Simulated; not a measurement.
# O7NaAl2B2, a composed functional: a self-consistent calculation at fixed positions

Program: an electronic-structure code (development build), plane waves with its own PAW datasets. The cell is a known structure type with other elements put in, at an estimated volume. It was generated, and needn't be a real material.

## Input

Lengths are in Å, energies in eV and positions fractional. Keys for the starting density, mixing and convergence are left out.

```yaml
crystal:
  lattice:
    - [2.371864, 4.108182, 0.0]
    - [-2.371864, 4.108182, 0.0]
    - [0.0, -2.738785, 7.718023]
  atoms:
    - { symbol: O, position: [0.5, 0.4999, 0.4999] }
    - { symbol: O, position: [0.3205, 0.9572, 0.7927] }
    - { symbol: O, position: [0.515, 0.3205, 0.7927] }
    - { symbol: O, position: [0.9572, 0.515, 0.7927] }
    - { symbol: O, position: [0.485, 0.0428, 0.2073] }
    - { symbol: O, position: [0.0428, 0.6795, 0.2073] }
    - { symbol: O, position: [0.6795, 0.485, 0.2073] }
    - { symbol: Na, position: [0.0, 0.0, 0.0] }
    - { symbol: Al, position: [0.5704, 0.5703, 0.7111] }
    - { symbol: Al, position: [0.4296, 0.4297, 0.2889] }
    - { symbol: B, position: [0.7353, 0.7352, 0.2058] }
    - { symbol: B, position: [0.2647, 0.2648, 0.7942] }
kpoints:
  mp_grid: { grid: [5, 5, 3], shift: [0.5, 0.5, 0.5] }
magnetization:
  spin_polarized: false
scf:
  occupations: { method: cold, width: 0.1905 }
  lower_state_search: "off"
hamiltonian:
  pseudopotentials: { kind: paw }
  xc: { exchange: { slater: 0.53, pbe: 0.47 }, correlation: pbe }
basis:
  ecutwfc: 420
```

## Result

- Free energy: -6713.1904 eV per cell, -559.4325 eV per atom (its zero depends on the PAW datasets)
- Energy extrapolated to zero smearing: -6713.2043 eV per cell
- Valence electrons: 63
- k-points at the start of the run: 38
- Spin: not polarised

Electrons near each atom are the smooth valence density's integral over a sphere (radii in Å: O 0.95, Na 1.40, Al 1.40, B 1.15). The spheres may overlap, only waves up to 11 Å⁻¹ are summed, and the values aren't ionic charges.

| Atom | Electrons |
|---|---|
| O 1 | 5.84 |
| O 2 | 5.95 |
| O 3 | 5.95 |
| O 4 | 5.95 |
| O 5 | 5.95 |
| O 6 | 5.95 |
| O 7 | 5.95 |
| Na 8 | 8.28 |
| Al 9 | 5.83 |
| Al 10 | 5.84 |
| B 11 | 5.75 |
| B 12 | 5.75 |

Long-wave Fourier components of the smooth valence density, as its integral over the cell times exp(-iG·r), in electrons:

| h k l | d, Å | Re | Im |
|---|---|---|---|
| 0 0 1 | 7.718 | 12.1 | 0.00 |
| 0 1 0 | 4.045 | -4.86 | 0.00 |
| 1 0 0 | 4.045 | -4.86 | 0.00 |
| 1 1 -1 | 4.045 | -4.86 | 0.00 |
| 0 1 -1 | 3.872 | 3.97 | 0.00 |
| 1 0 -1 | 3.872 | 3.97 | 0.00 |
| 1 1 0 | 3.872 | 3.97 | 0.00 |
| 0 0 2 | 3.859 | -18.5 | 0.01 |
| 0 1 1 | 3.350 | 17.9 | 0.01 |
| 1 0 1 | 3.350 | 17.9 | 0.00 |
| 1 1 -2 | 3.350 | 17.9 | 0.00 |
| 0 1 -2 | 3.073 | 2.71 | 0.00 |
| 1 0 -2 | 3.073 | 2.70 | 0.01 |
| 1 1 1 | 3.073 | 2.70 | -0.01 |

This state isn't known to be the ground state.
